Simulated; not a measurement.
# SeZnCu2, r2SCAN0: a self-consistent calculation at fixed positions

Program: an electronic-structure code (development build), plane waves with its own PAW datasets. The cell is a known structure type with other elements put in, then strained and with its atoms displaced. It was generated, and needn't be a real material.

## Input

Lengths are in Å, energies in eV and positions fractional. Keys for the starting density, mixing and convergence are left out.

```yaml
crystal:
  lattice:
    - [0.009368, 3.287477, 3.296554]
    - [3.304314, -0.011047, 3.316969]
    - [3.296431, 3.30001, -0.003164]
  atoms:
    - { symbol: Se, position: [0.008447, 0.985485, 0.003268] }
    - { symbol: Zn, position: [0.498648, 0.498891, 0.495248] }
    - { symbol: Cu, position: [0.252381, 0.238978, 0.248235] }
    - { symbol: Cu, position: [0.751124, 0.754972, 0.738652] }
kpoints:
  mp_grid: { grid: [3, 3, 3], shift: [0, 0, 0] }
magnetization:
  spin_polarized: false
scf:
  occupations: { method: fermi_dirac }
hamiltonian:
  pseudopotentials: { kind: paw }
  xc: r2scan0
basis:
  ecutwfc: 500
```

## Result

The hybrid ran on the mesh above. Its free energy and density were then corrected to a 5×5×5 mesh, by adding the change that an r2SCAN run showed between the two meshes.

- Free energy: -22058.6251 eV per cell, -5514.6563 eV per atom (its zero depends on the PAW datasets)
- Valence electrons: 66
- k-points at the start of the run: 14
- Spin: not polarised

Electrons near each atom are the smooth valence density's integral over a sphere (radii in Å: Se 1.40, Zn 1.40, Cu 1.40). The spheres may overlap, only waves up to 11 Å⁻¹ are summed, and the values aren't ionic charges.

| Atom | Electrons |
|---|---|
| Se 1 | 14.75 |
| Zn 2 | 10.88 |
| Cu 3 | 18.09 |
| Cu 4 | 18.09 |

Long-wave Fourier components of the smooth valence density, as its integral over the cell times exp(-iG·r), in electrons:

| h k l | d, Å | Re | Im |
|---|---|---|---|
| 0 1 0 | 3.827 | 4.52 | 1.09 |
| 0 0 1 | 3.815 | 1.99 | -0.57 |
| 1 1 1 | 3.810 | 2.43 | -0.23 |
| 1 0 0 | 3.796 | 2.80 | -0.73 |
| 1 1 0 | 3.308 | -10.0 | 0.34 |
| 1 0 1 | 3.299 | -10.0 | -1.44 |
| 0 1 1 | 3.296 | -10.0 | -0.69 |
| 0 1 -1 | 2.345 | 41.8 | 0.26 |
| 1 2 1 | 2.341 | 41.7 | 3.09 |
| 1 1 2 | 2.332 | 41.7 | 2.83 |
| 1 -1 0 | 2.331 | 41.6 | -2.04 |
| 1 0 -1 | 2.329 | 41.7 | -1.78 |
| 2 1 1 | 2.328 | 41.7 | 1.05 |
| 1 2 0 | 2.000 | -0.99 | 0.79 |

This state isn't known to be the ground state.
